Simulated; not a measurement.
# Ir3Y3In3, PBE: a self-consistent calculation at fixed positions

Program: an electronic-structure code (development build), plane waves with its own PAW datasets. The cell is a known structure type with other elements put in, then strained and with its atoms displaced. It was generated, and needn't be a real material.

## Input

Lengths are in Å, energies in eV and positions fractional. Keys for the starting density, mixing and convergence are left out.

```yaml
crystal:
  lattice:
    - [3.775167, 6.709949, 0.00094]
    - [-3.709636, 6.672114, 0.004764]
    - [-0.001943, 0.001673, 3.872683]
  atoms:
    - { symbol: Ir, position: [0.336002, 0.319972, 0.003407] }
    - { symbol: Ir, position: [0.668664, 0.656892, 0.003139] }
    - { symbol: "Y", position: [0.584233, 0.406021, 0.487082] }
    - { symbol: "Y", position: [0.416231, 0.992004, 0.489333] }
    - { symbol: "Y", position: [0.99696, 0.58263, 0.50319] }
    - { symbol: Ir, position: [0.003003, 0.998574, 0.503387] }
    - { symbol: In, position: [0.230767, 0.764327, 0.996148] }
    - { symbol: In, position: [0.755011, 0.989165, 0.987579] }
    - { symbol: In, position: [0.00191, 0.233612, 0.002884] }
kpoints:
  mp_grid: { grid: [3, 3, 5], shift: [0.0, 0.5, 0.5] }
magnetization:
  spin_polarized: false
scf:
  occupations: { method: fermi_dirac }
  lower_state_search: "off"
hamiltonian:
  pseudopotentials: { kind: paw }
  xc: pbe
basis:
  ecutwfc: 420
```

## Result

- Free energy: -64151.3296 eV per cell, -7127.9255 eV per atom (its zero depends on the PAW datasets)
- Energy extrapolated to zero smearing: -64151.2360 eV per cell
- Valence electrons: 123
- k-points at the start of the run: 23
- Spin: not polarised

Electrons near each atom are the smooth valence density's integral over a sphere (radii in Å: Ir 1.40, Y 1.40, In 1.40). The spheres may overlap, only waves up to 11 Å⁻¹ are summed, and the values aren't ionic charges.

| Atom | Electrons |
|---|---|
| Ir 1 | 15.92 |
| Ir 2 | 15.93 |
| Y 3 | 8.87 |
| Y 4 | 8.91 |
| Y 5 | 8.88 |
| Ir 6 | 16.18 |
| In 7 | 11.70 |
| In 8 | 11.64 |
| In 9 | 11.69 |

Long-wave Fourier components of the smooth valence density, as its integral over the cell times exp(-iG·r), in electrons:

| h k l | d, Å | Re | Im |
|---|---|---|---|
| 1 1 0 | 6.691 | 5.23 | -0.70 |
| 1 0 0 | 6.560 | 6.40 | 0.07 |
| 0 1 0 | 6.505 | 7.48 | -0.26 |
| 0 0 1 | 3.873 | 19.5 | -0.36 |
| 2 1 0 | 3.849 | 20.8 | -5.32 |
| 1 2 0 | 3.815 | 19.8 | 5.85 |
| 1 -1 0 | 3.742 | 20.5 | 1.22 |
| 1 1 1 | 3.353 | -10.4 | 0.14 |
| 1 1 -1 | 3.350 | -8.33 | -0.65 |
| 2 2 0 | 3.345 | 3.73 | -1.91 |
| 1 0 -1 | 3.336 | -7.96 | -1.05 |
| 1 0 1 | 3.334 | -8.79 | 1.43 |
| 0 1 1 | 3.329 | -8.67 | 0.75 |
| 0 1 -1 | 3.326 | -7.20 | -1.27 |

This state isn't known to be the ground state.
